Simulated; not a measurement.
# Tb4, a composed functional +U: a self-consistent calculation at fixed positions

Program: an electronic-structure code (development build), plane waves with its own PAW datasets. The cell is strained, with displaced atoms. It was generated, and needn't be a real material.

## Input

Lengths are in Å, energies in eV and positions fractional. Keys for the starting density, mixing and convergence are left out.

```yaml
crystal:
  lattice:
    - [5.423508, 3.132821, -0.005605]
    - [-1.788649, 3.099588, -0.073944]
    - [0.054026, -0.103809, 5.722159]
  atoms:
    - { symbol: Tb, position: [0.158632, 0.425876, 0.16626], spin: 6.0 }
    - { symbol: Tb, position: [0.637246, 0.003508, 0.219797], spin: 6.0 }
    - { symbol: Tb, position: [0.385748, 0.152058, 0.740473], spin: 6.0 }
    - { symbol: Tb, position: [0.826744, 0.484917, 0.773164], spin: 6.0 }
kpoints:
  mp_grid: { grid: [3, 5, 3], shift: [0.0, 0.5, 0.5] }
magnetization:
  spin_polarized: true
scf:
  occupations: { method: fermi_dirac }
hamiltonian:
  pseudopotentials: { kind: paw }
  xc: { exchange: r2scan, correlation: pbe }
  hubbard:
    projectors: all-electron-ortho-atomic
    sites: [{ species: Tb, l: f, u_eff: 4.33 }]
basis:
  ecutwfc: 500
```

## Result

- Free energy: -39819.1752 eV per cell, -9954.7938 eV per atom (its zero depends on the PAW datasets)
- Energy extrapolated to zero smearing: -39819.1198 eV per cell
- Valence electrons: 76
- k-points at the start of the run: 23
- Spin: collinear
- Total spin moment of the cell: about 28.0 μB

Electrons near each atom are the smooth valence density's integral over a sphere (radii in Å: Tb 1.40). The spheres may overlap, only waves up to 11 Å⁻¹ are summed, and the values aren't ionic charges. The spin moments are the program's own, from other spheres that don't overlap.

| Atom | Electrons | Spin moment, μB |
|---|---|---|
| Tb 1 | 16.75 | 6.43 |
| Tb 2 | 16.73 | 6.51 |
| Tb 3 | 16.80 | 6.44 |
| Tb 4 | 16.77 | 6.46 |

Long-wave Fourier components of the smooth valence density, as its integral over the cell times exp(-iG·r), in electrons:

| h k l | d, Å | Re | Im |
|---|---|---|---|
| 1 0 0 | 6.263 | -6.59 | 2.45 |
| 0 0 1 | 5.718 | 12.5 | 2.30 |
| 1 0 -1 | 4.227 | 6.58 | 0.17 |
| 1 0 1 | 4.219 | 0.90 | -3.33 |
| 0 1 0 | 3.576 | -4.01 | -17.8 |
| 2 0 0 | 3.132 | -11.6 | -1.06 |
| 1 1 0 | 3.106 | -33.2 | 6.92 |
| 1 -1 0 | 3.105 | -14.1 | -1.14 |
| 0 1 -1 | 3.090 | -10.9 | 4.89 |
| 0 1 1 | 2.978 | 0.65 | -9.24 |
| 0 0 2 | 2.859 | -36.9 | -11.7 |
| 1 1 -1 | 2.772 | -26.1 | 2.42 |
| 1 -1 1 | 2.770 | 33.7 | 9.55 |
| 2 0 -1 | 2.749 | 34.4 | -7.00 |

This state isn't known to be the ground state. An open f shell has many self-consistent states, and a run often ends in a higher one.
